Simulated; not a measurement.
# ZrH2Br2, PBE: a self-consistent calculation at fixed positions

Program: an electronic-structure code (development build), plane waves with its own PAW datasets. The cell is a crystal's, with a point defect. It was generated, and needn't be a real material.

## Input

Lengths are in Å, energies in eV and positions fractional. Keys for the starting density, mixing and convergence are left out.

```yaml
crystal:
  lattice:
    - [3.561877, -0.009097, 0.002347]
    - [-0.009097, 3.588679, -0.004939]
    - [0.004794, -0.010088, 7.127051]
  atoms:
    - { symbol: Zr, position: [0.992967, 0.437055, 0.16101] }
    - { symbol: H, position: [0.92334, 0.983251, 0.005906] }
    - { symbol: H, position: [0.584892, 0.558271, 0.019953] }
    - { symbol: Br, position: [0.102686, 0.508919, 0.669164] }
    - { symbol: Br, position: [0.512634, 0.056372, 0.330608] }
kpoints:
  mp_grid: { grid: [5, 5, 3], shift: [0.5, 0.0, 0.0] }
magnetization:
  spin_polarized: false
scf:
  occupations: { method: fermi_dirac }
  lower_state_search: "off"
hamiltonian:
  pseudopotentials: { kind: paw }
  xc: pbe
basis:
  ecutwfc: 420
```

## Result

- Free energy: -9783.1994 eV per cell, -1956.6399 eV per atom (its zero depends on the PAW datasets)
- Energy extrapolated to zero smearing: -9783.1650 eV per cell
- Valence electrons: 28
- k-points at the start of the run: 38
- Spin: not polarised

Electrons near each atom are the smooth valence density's integral over a sphere (radii in Å: Zr 1.40, H 0.66, Br 1.40). The spheres may overlap, only waves up to 11 Å⁻¹ are summed, and the values aren't ionic charges.

| Atom | Electrons |
|---|---|
| Zr 1 | 10.04 |
| H 2 | 0.63 |
| H 3 | 0.67 |
| Br 4 | 5.93 |
| Br 5 | 6.24 |

Long-wave Fourier components of the smooth valence density, as its integral over the cell times exp(-iG·r), in electrons:

| h k l | d, Å | Re | Im |
|---|---|---|---|
| 0 0 1 | 7.127 | 1.50 | -8.56 |
| 0 1 0 | 3.589 | -6.65 | -3.48 |
| 0 0 2 | 3.563 | -5.48 | -6.85 |
| 1 0 0 | 3.562 | 6.19 | -0.78 |
| 0 1 -1 | 3.209 | 0.34 | -0.10 |
| 0 1 1 | 3.202 | -6.06 | -0.90 |
| 1 0 1 | 3.188 | 5.75 | 1.44 |
| 1 0 -1 | 3.184 | 1.35 | 2.02 |
| 1 -1 0 | 2.534 | -6.64 | 2.22 |
| 0 1 -2 | 2.532 | 2.85 | -5.74 |
| 0 1 2 | 2.525 | 1.05 | 8.65 |
| 1 1 0 | 2.522 | -6.41 | -0.17 |
| 1 0 2 | 2.521 | -2.52 | -6.03 |
| 1 0 -2 | 2.518 | -1.03 | 8.09 |

This state isn't known to be the ground state.
